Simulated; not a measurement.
# Co2TbB2, PBE: a self-consistent calculation at fixed positions

Program: an electronic-structure code (development build), plane waves with its own PAW datasets. The cell matches entry 1511007 of the Crystallography Open Database, at 1.044 times its volume per atom.

## Input

Lengths are in Å, energies in eV and positions fractional. Keys for the starting density, mixing and convergence are left out.

```yaml
crystal:
  lattice:
    - [0.0, 3.608718, 0.0]
    - [3.608718, 0.0, 0.0]
    - [1.804359, 1.804359, -4.777975]
  atoms:
    - { symbol: Co, position: [0.75, 0.25, 0.5] }
    - { symbol: Co, position: [0.25, 0.75, 0.5] }
    - { symbol: Tb, position: [0.0, 0.0, 0.0] }
    - { symbol: B, position: [0.375, 0.375, 0.25] }
    - { symbol: B, position: [0.625, 0.625, 0.75] }
kpoints:
  mp_grid: { grid: [5, 5, 4], shift: [0.5, 0.5, 0.5] }
magnetization:
  spin_polarized: false
scf:
  occupations: { method: fermi_dirac }
  lower_state_search: "off"
hamiltonian:
  pseudopotentials: { kind: paw }
  xc: pbe
basis:
  ecutwfc: 420
```

## Result

- Free energy: -20504.7423 eV per cell, -4100.9485 eV per atom (its zero depends on the PAW datasets)
- Energy extrapolated to zero smearing: -20504.3143 eV per cell
- Valence electrons: 59
- k-points at the start of the run: 30
- Spin: not polarised

Electrons near each atom are the smooth valence density's integral over a sphere (radii in Å: Co 1.39, Tb 1.40, B 1.15). The spheres may overlap, only waves up to 11 Å⁻¹ are summed, and the values aren't ionic charges.

| Atom | Electrons |
|---|---|
| Co 1 | 17.05 |
| Co 2 | 17.05 |
| Tb 3 | 16.90 |
| B 4 | 2.73 |
| B 5 | 2.73 |

Long-wave Fourier components of the smooth valence density, as its integral over the cell times exp(-iG·r), in electrons:

| h k l | d, Å | Re | Im |
|---|---|---|---|
| 0 0 1 | 4.778 | -14.7 | 0.00 |
| 0 1 0 | 3.376 | 10.4 | 0.00 |
| 0 1 1 | 3.376 | 10.4 | 0.00 |
| 1 0 0 | 3.376 | 10.4 | 0.00 |
| 1 0 1 | 3.376 | 10.4 | 0.00 |
| 1 1 1 | 2.552 | -10.8 | 0.00 |
| 1 -1 0 | 2.552 | -10.8 | 0.00 |
| 0 0 2 | 2.389 | 29.5 | 0.00 |
| 0 1 2 | 2.388 | 10.7 | 0.00 |
| 0 1 -1 | 2.388 | 10.7 | 0.00 |
| 1 0 2 | 2.388 | 10.7 | 0.00 |
| 1 0 -1 | 2.388 | 10.7 | 0.00 |
| 1 1 0 | 2.251 | 29.8 | 0.00 |
| 1 1 2 | 2.251 | 29.8 | 0.00 |

This state isn't known to be the ground state.
